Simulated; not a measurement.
# Ba2Si7, a composed functional: a self-consistent calculation at fixed positions

Program: an electronic-structure code (development build), plane waves with its own PAW datasets. The cell is a known structure type with other elements put in, then strained and with its atoms displaced. It was generated, and needn't be a real material.

## Input

Lengths are in Å, energies in eV and positions fractional. Keys for the starting density, mixing and convergence are left out.

```yaml
crystal:
  lattice:
    - [5.191957, 0.016708, 0.046852]
    - [-2.581509, 4.425419, -0.01022]
    - [0.084701, 0.027568, 9.330207]
  atoms:
    - { symbol: Ba, position: [0.355264, 0.643337, 0.233462] }
    - { symbol: Ba, position: [0.708019, 0.328731, 0.805698] }
    - { symbol: Si, position: [0.308717, 0.710703, 0.908194] }
    - { symbol: Si, position: [0.580286, 0.19646, 0.106722] }
    - { symbol: Si, position: [0.287207, 0.657363, 0.593809] }
    - { symbol: Si, position: [0.614149, 0.316178, 0.35998] }
    - { symbol: Si, position: [0.112787, 0.937574, 0.350147] }
    - { symbol: Si, position: [0.999327, 0.007733, 0.669796] }
    - { symbol: Si, position: [0.076562, 0.11026, 0.054558] }
kpoints:
  mp_grid: { grid: [3, 3, 1], shift: [0, 0, 0] }
magnetization:
  spin_polarized: false
scf:
  occupations: { method: fermi_dirac, width: 0.0999 }
hamiltonian:
  pseudopotentials: { kind: paw }
  xc:
    exchange: pbe
    correlation: pbe
    exx: { coeff: 0.444, omega: 0.243 }
basis:
  ecutwfc: 420
```

## Result

The hybrid ran on the mesh above. Its free energy and density were then corrected to a 4×4×2 mesh, by adding the change that a PBE run showed between the two meshes.

- Free energy: -16364.1711 eV per cell, -1818.2412 eV per atom (its zero depends on the PAW datasets)
- Valence electrons: 48
- k-points at the start of the run: 5
- Spin: not polarised

Electrons near each atom are the smooth valence density's integral over a sphere (radii in Å: Ba 1.40, Si 1.40). The spheres may overlap, only waves up to 11 Å⁻¹ are summed, and the values aren't ionic charges.

| Atom | Electrons |
|---|---|
| Ba 1 | 7.64 |
| Ba 2 | 7.50 |
| Si 3 | 2.99 |
| Si 4 | 3.38 |
| Si 5 | 2.78 |
| Si 6 | 3.23 |
| Si 7 | 3.17 |
| Si 8 | 2.82 |
| Si 9 | 2.99 |

Long-wave Fourier components of the smooth valence density, as its integral over the cell times exp(-iG·r), in electrons:

| h k l | d, Å | Re | Im |
|---|---|---|---|
| 0 0 1 | 9.329 | 4.00 | -2.50 |
| 0 0 2 | 4.665 | -8.84 | 1.53 |
| 1 0 0 | 4.492 | -4.32 | -3.14 |
| 1 -1 0 | 4.468 | -5.98 | -0.47 |
| 0 1 0 | 4.434 | -2.35 | -1.39 |
| 1 0 1 | 4.077 | -8.39 | 4.79 |
| 1 -1 1 | 4.049 | 1.32 | -1.73 |
| 1 0 -1 | 4.019 | 5.07 | -2.38 |
| 0 1 1 | 4.013 | 3.89 | -2.69 |
| 1 -1 -1 | 4.010 | -5.48 | 2.74 |
| 0 1 -1 | 3.995 | -4.51 | -2.77 |
| 1 0 2 | 3.266 | -0.23 | -1.97 |
| 1 -1 2 | 3.247 | 6.66 | -2.96 |
| 0 1 2 | 3.223 | 4.79 | -1.99 |

This state isn't known to be the ground state.
